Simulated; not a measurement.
# Pd2Te2, PBE +U: a self-consistent calculation at fixed positions

Program: an electronic-structure code (development build), plane waves with its own PAW datasets. The cell is a known structure type with other elements put in, at an estimated volume. It was generated, and needn't be a real material.

## Input

Lengths are in Å, energies in eV and positions fractional. Keys for the starting density, mixing and convergence are left out.

```yaml
crystal:
  lattice:
    - [3.28426101, 3.28426101, 0.0]
    - [-3.28426101, 3.28426101, 0.0]
    - [0.0, 0.0, 6.56852202]
  atoms:
    - { symbol: Pd, position: [0.0, 0.0, 0.0], spin: 2.0 }
    - { symbol: Pd, position: [0.5, 0.5, 0.5], spin: -2.0 }
    - { symbol: Te, position: [0.5, 0.0, 0.25] }
    - { symbol: Te, position: [0.0, 0.5, 0.75] }
kpoints:
  mp_grid: { grid: [4, 4, 3], shift: [0.5, 0.5, 0.0] }
magnetization:
  spin_polarized: true
scf:
  occupations: { method: fermi_dirac, width: 0.0199 }
hamiltonian:
  pseudopotentials: { kind: paw }
  xc: pbe
  hubbard:
    projectors: all-electron-ortho-atomic
    sites: [{ species: Pd, l: d, u_eff: 1.11 }]
basis:
  ecutwfc: 420
```

## Result

- Free energy: -27904.3601 eV per cell, -6976.0900 eV per atom (its zero depends on the PAW datasets)
- Energy extrapolated to zero smearing: -27904.3566 eV per cell
- Valence electrons: 68
- k-points at the start of the run: 6
- Spin: collinear, with every site's spin moment under 0.01 μB

Electrons near each atom are the smooth valence density's integral over a sphere (radii in Å: Pd 1.40, Te 1.40). The spheres may overlap, only waves up to 11 Å⁻¹ are summed, and the values aren't ionic charges.

| Atom | Electrons |
|---|---|
| Pd 1 | 17.04 |
| Pd 2 | 17.04 |
| Te 3 | 13.92 |
| Te 4 | 13.92 |

Long-wave Fourier components of the smooth valence density, as its integral over the cell times exp(-iG·r), in electrons:

| h k l | d, Å | Re | Im |
|---|---|---|---|
| 0 1 1 | 3.792 | 27.1 | -22.1 |
| 0 1 -1 | 3.792 | 27.1 | 22.1 |
| 1 0 1 | 3.792 | 27.1 | 22.1 |
| 1 0 -1 | 3.792 | 27.1 | -22.1 |
| 0 0 2 | 3.284 | 4.80 | 0.00 |
| 1 1 0 | 3.284 | 4.77 | 0.00 |
| 1 -1 0 | 3.284 | 4.77 | 0.00 |
| 0 2 0 | 2.322 | 32.6 | 0.00 |
| 1 1 2 | 2.322 | 32.6 | 0.00 |
| 1 1 -2 | 2.322 | 32.6 | 0.00 |
| 1 -1 2 | 2.322 | 32.6 | 0.00 |
| 1 -1 -2 | 2.322 | 32.6 | 0.00 |
| 2 0 0 | 2.322 | 32.6 | 0.00 |
| 0 1 3 | 1.980 | 14.6 | 11.8 |

This state isn't known to be the ground state.
